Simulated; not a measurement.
# WCs3F6, a composed functional: a self-consistent calculation at fixed positions

Program: an electronic-structure code (development build), plane waves with its own PAW datasets. The cell is a known structure type with other elements put in, then strained and with its atoms displaced. It was generated, and needn't be a real material.

## Input

Lengths are in Å, energies in eV and positions fractional. Keys for the starting density, mixing and convergence are left out.

```yaml
crystal:
  lattice:
    - [0.109227, 4.368941, 4.476551]
    - [4.703489, -0.062764, 4.648542]
    - [4.710984, 4.548427, -0.070259]
  atoms:
    - { symbol: W, position: [0.015181, 0.994939, 0.003541] }
    - { symbol: Cs, position: [0.253751, 0.249507, 0.258827] }
    - { symbol: Cs, position: [0.754434, 0.751709, 0.753781] }
    - { symbol: Cs, position: [0.504828, 0.507182, 0.50448] }
    - { symbol: F, position: [0.791319, 0.199402, 0.203483] }
    - { symbol: F, position: [0.188412, 0.813271, 0.202983] }
    - { symbol: F, position: [0.204035, 0.799436, 0.79801] }
    - { symbol: F, position: [0.795572, 0.193372, 0.795624] }
    - { symbol: F, position: [0.207187, 0.20769, 0.788796] }
    - { symbol: F, position: [0.78607, 0.798356, 0.198719] }
kpoints:
  mp_grid: { grid: [4, 4, 4], shift: [0.0, 0.0, 0.5] }
magnetization:
  spin_polarized: false
scf:
  occupations: { method: fermi_dirac }
  lower_state_search: "off"
hamiltonian:
  pseudopotentials: { kind: paw }
  xc: { exchange: slater, correlation: pbe }
basis:
  ecutwfc: 420
```

## Result

- Free energy: -31080.4954 eV per cell, -3108.0495 eV per atom (its zero depends on the PAW datasets)
- Energy extrapolated to zero smearing: -31080.3410 eV per cell
- Valence electrons: 83
- k-points at the start of the run: 32
- Spin: not polarised

Electrons near each atom are the smooth valence density's integral over a sphere (radii in Å: W 1.40, Cs 1.40, F 0.96). The spheres may overlap, only waves up to 11 Å⁻¹ are summed, and the values aren't ionic charges.

| Atom | Electrons |
|---|---|
| W 1 | 14.54 |
| Cs 2 | 6.66 |
| Cs 3 | 6.66 |
| Cs 4 | 6.74 |
| F 5 | 6.74 |
| F 6 | 6.91 |
| F 7 | 6.75 |
| F 8 | 6.73 |
| F 9 | 6.75 |
| F 10 | 6.71 |

Long-wave Fourier components of the smooth valence density, as its integral over the cell times exp(-iG·r), in electrons:

| h k l | d, Å | Re | Im |
|---|---|---|---|
| 0 0 1 | 5.388 | 15.8 | 0.12 |
| 0 1 0 | 5.373 | 17.4 | 0.42 |
| 1 1 1 | 5.272 | 15.7 | 0.06 |
| 1 0 0 | 5.108 | 15.8 | -0.43 |
| 0 1 1 | 4.651 | 19.8 | 0.24 |
| 1 1 0 | 4.592 | 19.3 | -0.15 |
| 1 0 1 | 4.484 | 19.9 | -0.43 |
| 1 2 1 | 3.306 | 11.0 | -1.70 |
| 0 1 -1 | 3.298 | 11.5 | 1.48 |
| 1 1 2 | 3.272 | 10.8 | -1.58 |
| 1 0 -1 | 3.231 | 10.0 | 0.04 |
| 1 -1 0 | 3.186 | 11.1 | -1.30 |
| 2 1 1 | 3.125 | 9.15 | -3.46 |
| 1 2 0 | 2.819 | 4.43 | 0.29 |

This state isn't known to be the ground state.
